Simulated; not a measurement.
# SeLa, PBE: a self-consistent calculation at fixed positions

Program: an electronic-structure code (development build), plane waves with its own PAW datasets. The cell is strained, with displaced atoms. It was generated, and needn't be a real material.

## Input

Lengths are in Å, energies in eV and positions fractional. Keys for the starting density, mixing and convergence are left out.

```yaml
crystal:
  lattice:
    - [-0.00059, 3.035053, 3.079746]
    - [3.077262, -0.043919, 3.123075]
    - [3.036568, 3.037688, -0.003224]
  atoms:
    - { symbol: Se, position: [0.506143, 0.529672, 0.489475] }
    - { symbol: La, position: [0.013424, 0.006047, 0.010376] }
kpoints:
  mp_grid: { grid: [5, 5, 5], shift: [0.5, 0.0, 0.0] }
magnetization:
  spin_polarized: false
scf:
  occupations: { method: fermi_dirac }
  lower_state_search: "off"
hamiltonian:
  pseudopotentials: { kind: paw }
  xc: pbe
basis:
  ecutwfc: 420
```

## Result

- Free energy: -11723.1475 eV per cell, -5861.5738 eV per atom (its zero depends on the PAW datasets)
- Energy extrapolated to zero smearing: -11723.1270 eV per cell
- Valence electrons: 27
- k-points at the start of the run: 63
- Spin: not polarised

Electrons near each atom are the smooth valence density's integral over a sphere (radii in Å: Se 1.40, La 1.40). The spheres may overlap, only waves up to 11 Å⁻¹ are summed, and the values aren't ionic charges.

| Atom | Electrons |
|---|---|
| Se 1 | 15.14 |
| La 2 | 8.21 |

Long-wave Fourier components of the smooth valence density, as its integral over the cell times exp(-iG·r), in electrons:

| h k l | d, Å | Re | Im |
|---|---|---|---|
| 0 1 0 | 3.597 | -6.70 | 2.06 |
| 0 0 1 | 3.534 | -6.90 | -1.13 |
| 1 0 0 | 3.531 | -6.92 | 0.03 |
| 1 1 1 | 3.529 | -6.86 | 0.95 |
| 1 1 0 | 3.103 | 15.1 | -3.00 |
| 1 0 1 | 3.058 | 15.1 | -0.31 |
| 0 1 1 | 3.057 | 15.0 | -1.75 |
| 0 1 -1 | 2.194 | 10.2 | -2.08 |
| 1 2 1 | 2.192 | 9.90 | -3.32 |
| 1 -1 0 | 2.176 | 10.3 | 1.16 |
| 1 0 -1 | 2.164 | 10.2 | -0.92 |
| 2 1 1 | 2.162 | 10.0 | -2.15 |
| 1 1 2 | 2.148 | 10.1 | -1.22 |
| 1 2 0 | 1.883 | -5.53 | 2.73 |

This state isn't known to be the ground state.
